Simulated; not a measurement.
# Cd6P2Cl6, PBE: a self-consistent calculation at fixed positions

Program: an electronic-structure code (development build), plane waves with its own PAW datasets. The cell is disordered. It was generated, and needn't be a real material.

## Input

Lengths are in Å, energies in eV and positions fractional. Keys for the starting density, mixing and convergence are left out.

```yaml
crystal:
  lattice:
    - [7.639116, -0.285655, 0.016689]
    - [0.405672, 6.806399, 0.314686]
    - [-0.218232, -1.46358, 7.601528]
  atoms:
    - { symbol: Cd, position: [0.427522, 0.581812, 0.967803] }
    - { symbol: Cd, position: [0.103838, 0.518508, 0.658845] }
    - { symbol: Cd, position: [0.299126, 0.94623, 0.625526] }
    - { symbol: Cd, position: [0.795136, 0.946565, 0.015346] }
    - { symbol: Cd, position: [0.79839, 0.319972, 0.359853] }
    - { symbol: Cd, position: [0.88265, 0.810124, 0.406611] }
    - { symbol: P, position: [0.417042, 0.131533, 0.001258] }
    - { symbol: P, position: [0.818727, 0.436226, 0.982007] }
    - { symbol: Cl, position: [0.70847, 0.634568, 0.698981] }
    - { symbol: Cl, position: [0.525493, 0.989372, 0.311071] }
    - { symbol: Cl, position: [0.588387, 0.254305, 0.687637] }
    - { symbol: Cl, position: [0.936826, 0.135753, 0.716764] }
    - { symbol: Cl, position: [0.259914, 0.282991, 0.322578] }
    - { symbol: Cl, position: [0.191572, 0.891566, 0.183483] }
kpoints:
  mp_grid: { grid: [3, 3, 3], shift: [0.0, 0.5, 0.0] }
magnetization:
  spin_polarized: false
scf:
  occupations: { method: fermi_dirac }
  lower_state_search: "off"
hamiltonian:
  pseudopotentials: { kind: paw }
  xc: pbe
basis:
  ecutwfc: 420
```

## Result

- Free energy: -57512.9301 eV per cell, -4108.0664 eV per atom (its zero depends on the PAW datasets)
- Energy extrapolated to zero smearing: -57512.8157 eV per cell
- Valence electrons: 172
- k-points at the start of the run: 14
- Spin: not polarised

Electrons near each atom are the smooth valence density's integral over a sphere (radii in Å: Cd 1.40, P 1.39, Cl 1.28). The spheres may overlap, only waves up to 11 Å⁻¹ are summed, and the values aren't ionic charges.

| Atom | Electrons |
|---|---|
| Cd 1 | 18.43 |
| Cd 2 | 18.49 |
| Cd 3 | 18.43 |
| Cd 4 | 18.43 |
| Cd 5 | 18.46 |
| Cd 6 | 18.44 |
| P 7 | 3.78 |
| P 8 | 3.81 |
| Cl 9 | 6.13 |
| Cl 10 | 6.12 |
| Cl 11 | 6.13 |
| Cl 12 | 6.12 |
| Cl 13 | 6.12 |
| Cl 14 | 6.10 |

Long-wave Fourier components of the smooth valence density, as its integral over the cell times exp(-iG·r), in electrons:

| h k l | d, Å | Re | Im |
|---|---|---|---|
| 0 0 1 | 7.662 | -13.6 | 7.20 |
| 1 0 0 | 7.642 | 9.45 | 13.2 |
| 0 1 0 | 6.752 | 7.72 | 11.0 |
| 0 1 -1 | 5.473 | 4.48 | 20.9 |
| 1 0 -1 | 5.454 | -48.6 | 8.22 |
| 1 0 1 | 5.368 | -2.13 | 0.55 |
| 1 1 0 | 5.110 | 6.40 | 9.82 |
| 1 -1 0 | 5.011 | -7.89 | 2.43 |
| 0 1 1 | 4.737 | -7.26 | -6.30 |
| 1 1 -1 | 4.508 | 14.4 | 13.7 |
| 1 -1 1 | 4.393 | 20.5 | 23.3 |
| 1 1 1 | 4.034 | 24.8 | 8.03 |
| 1 -1 -1 | 4.019 | 31.0 | 39.6 |
| 0 0 2 | 3.831 | 10.3 | -0.97 |

This state isn't known to be the ground state.
